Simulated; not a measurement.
# GdBi2O4I, RPBE: a self-consistent calculation at fixed positions

Program: an electronic-structure code (development build), plane waves with its own PAW datasets. The cell is strained, with displaced atoms. It was generated, and needn't be a real material.

## Input

Lengths are in Å, energies in eV and positions fractional. Keys for the starting density, mixing and convergence are left out.

```yaml
crystal:
  lattice:
    - [3.934176, -0.034685, 0.009398]
    - [-0.034685, 3.948619, -0.010488]
    - [0.022929, -0.025589, 9.437676]
  atoms:
    - { symbol: Gd, position: [0.972199, 0.009548, 0.000815] }
    - { symbol: Bi, position: [0.507159, 0.555101, 0.764958] }
    - { symbol: Bi, position: [0.534279, 0.452037, 0.261243] }
    - { symbol: O, position: [0.541915, 0.979993, 0.818364] }
    - { symbol: O, position: [0.942122, 0.518375, 0.874053] }
    - { symbol: O, position: [0.489622, 0.992364, 0.133771] }
    - { symbol: O, position: [0.980697, 0.482575, 0.139369] }
    - { symbol: I, position: [0.032479, 0.971789, 0.500251] }
kpoints:
  mp_grid: { grid: [5, 5, 2], shift: [0.0, 0.0, 0.0] }
magnetization:
  spin_polarized: false
scf:
  occupations: { method: fermi_dirac, width: 0.0418 }
  lower_state_search: "off"
hamiltonian:
  pseudopotentials: { kind: paw }
  xc: rpbe
basis:
  ecutwfc: 420
```

## Result

- Free energy: -43959.7508 eV per cell, -5494.9689 eV per atom (its zero depends on the PAW datasets)
- Energy extrapolated to zero smearing: -43959.6977 eV per cell
- Valence electrons: 89
- k-points at the start of the run: 26
- Spin: not polarised

Electrons near each atom are the smooth valence density's integral over a sphere (radii in Å: Gd 1.40, Bi 1.40, O 0.95, I 1.40). The spheres may overlap, only waves up to 11 Å⁻¹ are summed, and the values aren't ionic charges.

| Atom | Electrons |
|---|---|
| Gd 1 | 15.97 |
| Bi 2 | 13.52 |
| Bi 3 | 12.72 |
| O 4 | 5.95 |
| O 5 | 5.78 |
| O 6 | 5.70 |
| O 7 | 5.71 |
| I 8 | 15.13 |

Long-wave Fourier components of the smooth valence density, as its integral over the cell times exp(-iG·r), in electrons:

| h k l | d, Å | Re | Im |
|---|---|---|---|
| 0 0 1 | 9.438 | 15.2 | 0.56 |
| 0 0 2 | 4.719 | 0.50 | 2.18 |
| 0 1 0 | 3.948 | 6.18 | 2.71 |
| 1 0 0 | 3.934 | 4.97 | 5.69 |
| 0 1 -1 | 3.649 | 6.25 | -2.97 |
| 1 0 1 | 3.637 | 0.84 | 4.94 |
| 0 1 1 | 3.635 | -7.81 | -0.68 |
| 1 0 -1 | 3.625 | 2.15 | 7.89 |
| 0 0 3 | 3.146 | -15.8 | -3.16 |
| 0 1 -2 | 3.036 | 34.5 | 4.33 |
| 1 0 2 | 3.029 | 35.9 | -4.66 |
| 0 1 2 | 3.020 | 31.4 | -3.12 |
| 1 0 -2 | 3.014 | 41.0 | -1.30 |
| 1 -1 0 | 2.811 | 15.3 | -3.15 |

This state isn't known to be the ground state.
